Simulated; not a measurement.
# Ni2F4, PBE +U: a self-consistent calculation at fixed positions

Program: an electronic-structure code (development build), plane waves with its own PAW datasets. The cell is a known structure type with other elements put in, at an estimated volume. It was generated, and needn't be a real material.

## Input

Lengths are in Å, energies in eV and positions fractional. Keys for the starting density, mixing and convergence are left out.

```yaml
crystal:
  lattice:
    - [4.73135775, 0.0, 0.0]
    - [0.0, 4.73135775, 0.0]
    - [0.0, 0.0, 3.11016595]
  atoms:
    - { symbol: Ni, position: [0.0, 0.0, 0.0], spin: 2.0 }
    - { symbol: Ni, position: [0.5, 0.5, 0.5], spin: -2.0 }
    - { symbol: F, position: [0.304, 0.304, 0.0] }
    - { symbol: F, position: [0.696, 0.696, 0.0] }
    - { symbol: F, position: [0.804, 0.196, 0.5] }
    - { symbol: F, position: [0.196, 0.804, 0.5] }
kpoints:
  mp_grid: { grid: [4, 4, 6], shift: [0.0, 0.0, 0.0] }
magnetization:
  spin_polarized: true
scf:
  occupations: { method: fermi_dirac, width: 0.0725 }
hamiltonian:
  pseudopotentials: { kind: paw }
  xc: pbe
  hubbard:
    projectors: all-electron-ortho-atomic
    sites: [{ species: Ni, l: d, u_eff: 2.46 }]
basis:
  ecutwfc: 420
```

## Result

- Free energy: -14911.3833 eV per cell, -2485.2306 eV per atom (its zero depends on the PAW datasets)
- Energy extrapolated to zero smearing: -14911.3833 eV per cell
- Valence electrons: 64
- k-points at the start of the run: 28
- Spin: collinear
- Total spin moment of the cell: about 0.0 μB

Electrons near each atom are the smooth valence density's integral over a sphere (radii in Å: Ni 1.38, F 0.96). The spheres may overlap, only waves up to 11 Å⁻¹ are summed, and the values aren't ionic charges. The spin moments are the program's own, from other spheres that don't overlap.

| Atom | Electrons | Spin moment, μB |
|---|---|---|
| Ni 1 | 17.49 | 1.69 |
| Ni 2 | 17.49 | -1.69 |
| F 3 | 6.73 | -0.04 |
| F 4 | 6.73 | -0.04 |
| F 5 | 6.73 | 0.04 |
| F 6 | 6.73 | 0.04 |

Long-wave Fourier components of the smooth valence density, as its integral over the cell times exp(-iG·r), in electrons:

| h k l | d, Å | Re | Im |
|---|---|---|---|
| 1 1 0 | 3.346 | 30.5 | 0.00 |
| 1 -1 0 | 3.346 | 30.5 | 0.00 |
| 0 1 1 | 2.599 | 18.3 | 0.00 |
| 0 1 -1 | 2.599 | 18.3 | 0.00 |
| 1 0 1 | 2.599 | 18.3 | 0.00 |
| 1 0 -1 | 2.599 | 18.3 | 0.00 |
| 0 2 0 | 2.366 | 9.16 | 0.00 |
| 2 0 0 | 2.366 | 9.16 | 0.00 |
| 1 1 1 | 2.278 | -16.1 | 0.00 |
| 1 1 -1 | 2.278 | -16.1 | 0.00 |
| 1 -1 1 | 2.278 | 16.1 | 0.00 |
| 1 -1 -1 | 2.278 | 16.1 | 0.00 |
| 1 2 0 | 2.116 | 10.0 | 0.00 |
| 1 -2 0 | 2.116 | -10.0 | 0.00 |

This state isn't known to be the ground state.
